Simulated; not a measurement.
# S4HgIn2, a composed functional: a self-consistent calculation at fixed positions

Program: an electronic-structure code (development build), plane waves with its own PAW datasets. The cell is a known structure type with other elements put in, then strained and with its atoms displaced. It was generated, and needn't be a real material.

## Input

Lengths are in Å, energies in eV and positions fractional. Keys for the starting density, mixing and convergence are left out.

```yaml
crystal:
  lattice:
    - [-0.017022, 5.802026, -0.13908]
    - [5.393486, -0.017022, -0.01977]
    - [2.708468, 3.034863, -5.720698]
  atoms:
    - { symbol: S, position: [0.372773, 0.404127, 0.730907] }
    - { symbol: S, position: [0.586297, 0.082648, 0.274754] }
    - { symbol: S, position: [0.898389, 0.86349, 0.732447] }
    - { symbol: S, position: [0.130904, 0.63292, 0.26948] }
    - { symbol: Hg, position: [0.998767, 0.994621, 0.002356] }
    - { symbol: In, position: [0.755117, 0.255422, 0.496434] }
    - { symbol: In, position: [0.512736, 0.50285, 0.990558] }
kpoints:
  mp_grid: { grid: [4, 4, 3], shift: [0.5, 0.0, 0.0] }
magnetization:
  spin_polarized: false
scf:
  occupations: { method: gaussian, width: 0.0163 }
  lower_state_search: "off"
hamiltonian:
  pseudopotentials: { kind: paw }
  xc: { exchange: { b88: 0.86, rpbe: 0.14 }, correlation: pbesol }
basis:
  ecutwfc: 420
```

## Result

- Free energy: -28753.3414 eV per cell, -4107.6202 eV per atom (its zero depends on the PAW datasets)
- Energy extrapolated to zero smearing: -28753.3414 eV per cell
- Valence electrons: 70
- k-points at the start of the run: 24
- Spin: not polarised

Electrons near each atom are the smooth valence density's integral over a sphere (radii in Å: S 1.32, Hg 1.40, In 1.40). The spheres may overlap, only waves up to 11 Å⁻¹ are summed, and the values aren't ionic charges.

| Atom | Electrons |
|---|---|
| S 1 | 5.35 |
| S 2 | 5.28 |
| S 3 | 5.36 |
| S 4 | 5.36 |
| Hg 5 | 18.68 |
| In 6 | 11.53 |
| In 7 | 11.53 |

Long-wave Fourier components of the smooth valence density, as the integral over the cell of the density times exp(-iG·r), in electrons:

| h k l | d, Å | Re | Im |
|---|---|---|---|
| 0 0 1 | 5.636 | 14.7 | 0.17 |
| 1 0 1 | 5.261 | 6.04 | -8.88 |
| 1 0 0 | 5.055 | 6.37 | 9.67 |
| 0 1 1 | 4.879 | 6.52 | 8.26 |
| 0 1 0 | 4.851 | 6.02 | -7.41 |
| 1 -1 0 | 3.961 | 14.7 | -1.02 |
| 1 1 1 | 3.936 | 14.6 | 1.01 |
| 1 1 2 | 3.288 | 29.9 | -11.8 |
| 1 -1 1 | 3.285 | 29.9 | 11.6 |
| 1 0 2 | 3.226 | 5.25 | 7.93 |
| 1 -1 -1 | 3.199 | 29.0 | -12.8 |
| 1 1 0 | 3.170 | 28.3 | 10.5 |
| 0 1 2 | 3.094 | 5.20 | -9.10 |
| 1 0 -1 | 3.084 | 5.15 | -6.85 |

This state isn't known to be the ground state.
